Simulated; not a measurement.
# I2CH2, PBE: a self-consistent calculation at fixed positions

Program: an electronic-structure code (development build), plane waves with its own PAW datasets. The cell matches entry 2100678 of the Crystallography Open Database, at 1.037 times its volume per atom.

## Input

Lengths are in Å, energies in eV and positions fractional. Keys for the starting density, mixing and convergence are left out.

```yaml
crystal:
  lattice:
    - [-3.750228, 0.0, 2.426034]
    - [3.750228, 0.0, 2.426034]
    - [0.0, 6.647786, 2.426034]
  atoms:
    - { symbol: I, position: [0.10695, 0.10695, 0.27046] }
    - { symbol: I, position: [0.37741, 0.37741, 0.72954] }
    - { symbol: C, position: [0.99674, 0.99674, 0.0] }
    - { symbol: H, position: [0.76458, 0.98842, 0.0] }
    - { symbol: H, position: [0.98842, 0.76458, 0.0] }
kpoints:
  mp_grid: { grid: [5, 5, 3], shift: [0.0, 0.0, 0.5] }
magnetization:
  spin_polarized: false
scf:
  occupations: { method: fermi_dirac, width: 0.0145 }
  lower_state_search: "off"
hamiltonian:
  pseudopotentials: { kind: paw }
  xc: pbe
basis:
  ecutwfc: 420
```

## Result

- Free energy: -15307.9019 eV per cell, -3061.5804 eV per atom (its zero depends on the PAW datasets)
- Energy extrapolated to zero smearing: -15307.9019 eV per cell
- Valence electrons: 40
- k-points at the start of the run: 24
- Spin: not polarised

Electrons near each atom are the smooth valence density's integral over a sphere (radii in Å: I 1.40, C 1.06, H 0.66). The spheres may overlap, only waves up to 11 Å⁻¹ are summed, and the values aren't ionic charges.

| Atom | Electrons |
|---|---|
| I 1 | 15.10 |
| I 2 | 15.10 |
| C 3 | 4.29 |
| H 4 | 0.96 |
| H 5 | 0.96 |

Long-wave Fourier components of the smooth valence density, as its integral over the cell times exp(-iG·r), in electrons:

| h k l | d, Å | Re | Im |
|---|---|---|---|
| 0 0 1 | 6.648 | 1.44 | 0.00 |
| 1 0 0 | 3.895 | 4.44 | -15.2 |
| 1 0 1 | 3.895 | 4.44 | -15.2 |
| 0 1 0 | 3.895 | 4.44 | -15.2 |
| 0 1 1 | 3.895 | 4.44 | -15.2 |
| 1 -1 0 | 3.750 | 26.7 | 0.00 |
| 0 0 2 | 3.324 | -17.5 | 0.00 |
| 1 -1 -1 | 3.266 | 0.12 | 0.00 |
| 1 -1 1 | 3.266 | 0.12 | 0.00 |
| 1 0 2 | 2.999 | 2.13 | 17.5 |
| 1 0 -1 | 2.999 | 2.13 | 17.5 |
| 0 1 2 | 2.999 | 2.13 | 17.5 |
| 0 1 -1 | 2.999 | 2.13 | 17.5 |
| 1 -1 2 | 2.487 | -14.2 | 0.00 |

This state isn't known to be the ground state.
